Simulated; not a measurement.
# Zn2F2, r2SCAN: a self-consistent calculation at fixed positions

Program: an electronic-structure code (development build), plane waves with its own PAW datasets. The cell is a known structure type with other elements put in, then strained and with its atoms displaced. It was generated, and needn't be a real material.

## Input

Lengths are in Å, energies in eV and positions fractional. Keys for the starting density, mixing and convergence are left out.

```yaml
crystal:
  lattice:
    - [1.738156, 3.147671, -0.034973]
    - [-1.754251, 3.156964, 0.022167]
    - [-0.089112, -0.01153, 5.371479]
  atoms:
    - { symbol: Zn, position: [0.358253, 0.327807, 0.994797] }
    - { symbol: Zn, position: [0.663946, 0.677655, 0.491148] }
    - { symbol: F, position: [0.353041, 0.363559, 0.387939] }
    - { symbol: F, position: [0.657158, 0.645589, 0.887685] }
kpoints:
  mp_grid: { grid: [6, 6, 4], shift: [0.5, 0.5, 0.0] }
magnetization:
  spin_polarized: false
scf:
  occupations: { method: fermi_dirac, width: 0.0329 }
  lower_state_search: "off"
hamiltonian:
  pseudopotentials: { kind: paw }
  xc: r2scan
basis:
  ecutwfc: 500
```

## Result

- Free energy: -8269.8022 eV per cell, -2067.4506 eV per atom (its zero depends on the PAW datasets)
- Energy extrapolated to zero smearing: -8269.7996 eV per cell
- Valence electrons: 38
- k-points at the start of the run: 72
- Spin: not polarised

Electrons near each atom are the smooth valence density's integral over a sphere (radii in Å: Zn 1.40, F 0.96). The spheres may overlap, only waves up to 11 Å⁻¹ are summed, and the values aren't ionic charges.

| Atom | Electrons |
|---|---|
| Zn 1 | 11.09 |
| Zn 2 | 11.08 |
| F 3 | 6.74 |
| F 4 | 6.73 |

Long-wave Fourier components of the smooth valence density, as its integral over the cell times exp(-iG·r), in electrons:

| h k l | d, Å | Re | Im |
|---|---|---|---|
| 0 0 1 | 5.369 | 0.01 | -0.23 |
| 1 1 0 | 3.152 | -11.0 | 0.88 |
| 0 1 0 | 3.061 | -14.7 | 0.33 |
| 1 0 0 | 3.047 | -16.0 | 0.88 |
| 1 1 -1 | 2.724 | -5.05 | 6.69 |
| 1 1 1 | 2.713 | 6.54 | 6.18 |
| 0 1 1 | 2.690 | -4.56 | -7.84 |
| 1 0 -1 | 2.686 | 4.12 | -6.79 |
| 0 0 2 | 2.685 | 17.4 | 11.5 |
| 0 1 -1 | 2.629 | 4.36 | -8.16 |
| 1 0 1 | 2.616 | -5.43 | -6.24 |
| 1 1 -2 | 2.048 | -6.59 | 3.31 |
| 1 0 -2 | 2.046 | -7.83 | 5.81 |
| 0 1 2 | 2.046 | -7.22 | -5.52 |

This state isn't known to be the ground state.
